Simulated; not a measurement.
# Sr2Ag2Mg2, PBE with spin-orbit coupling: a self-consistent calculation at fixed positions

Program: an electronic-structure code (development build), plane waves with its own PAW datasets. The cell is a known structure type with other elements put in, at an estimated volume. It was generated, and needn't be a real material.

## Input

Lengths are in Å, energies in eV and positions fractional. Keys for the starting density, mixing and convergence are left out.

```yaml
crystal:
  lattice:
    - [4.58191, 0.0, 0.0]
    - [-2.290955, 3.968051, 0.0]
    - [0.0, 0.0, 7.968539]
  atoms:
    - { symbol: Sr, position: [0.0, 0.0, 0.0] }
    - { symbol: Sr, position: [0.0, 0.0, 0.5] }
    - { symbol: Ag, position: [0.3333, 0.6667, 0.25] }
    - { symbol: Ag, position: [0.6666, 0.3333, 0.75] }
    - { symbol: Mg, position: [0.3333, 0.6667, 0.75] }
    - { symbol: Mg, position: [0.6666, 0.3333, 0.25] }
kpoints:
  mp_grid: { grid: [5, 5, 3], shift: [0.0, 0.0, 0.0] }
magnetization:
  noncollinear: true
  spin_orbit: true
scf:
  occupations: { method: fermi_dirac }
hamiltonian:
  pseudopotentials: { kind: paw_fr }
  xc: pbe
basis:
  ecutwfc: 420
```

## Result

- Free energy: -26123.6348 eV per cell, -4353.9391 eV per atom (its zero depends on the PAW datasets)
- Energy extrapolated to zero smearing: -26123.5796 eV per cell
- Valence electrons: 78
- k-points at the start of the run: 18
- Spin: spinor wavefunctions, with every site's spin moment under 0.01 μB

Electrons near each atom are the smooth valence density's integral over a sphere (radii in Å: Sr 1.40, Ag 1.40, Mg 1.40). The spheres may overlap, only waves up to 11 Å⁻¹ are summed, and the values aren't ionic charges.

| Atom | Electrons |
|---|---|
| Sr 1 | 8.10 |
| Sr 2 | 8.10 |
| Ag 3 | 18.20 |
| Ag 4 | 18.20 |
| Mg 5 | 9.13 |
| Mg 6 | 9.13 |

Long-wave Fourier components of the smooth valence density, as its integral over the cell times exp(-iG·r), in electrons:

| h k l | d, Å | Re | Im |
|---|---|---|---|
| 0 0 2 | 3.984 | -33.6 | 0.00 |
| 0 1 0 | 3.968 | -10.6 | 0.00 |
| 1 0 0 | 3.968 | -10.6 | -0.01 |
| 1 -1 0 | 3.968 | -10.6 | -0.01 |
| 0 1 1 | 3.552 | 11.2 | 0.00 |
| 0 1 -1 | 3.552 | -11.2 | 0.00 |
| 1 0 1 | 3.552 | -11.2 | 0.00 |
| 1 0 -1 | 3.552 | 11.2 | 0.00 |
| 1 -1 1 | 3.552 | 11.2 | 0.00 |
| 1 -1 -1 | 3.552 | -11.2 | 0.00 |
| 0 1 2 | 2.812 | 27.3 | 0.00 |
| 0 1 -2 | 2.812 | 27.3 | 0.00 |
| 1 0 2 | 2.812 | 27.4 | 0.01 |
| 1 0 -2 | 2.812 | 27.4 | 0.01 |

This state isn't known to be the ground state.
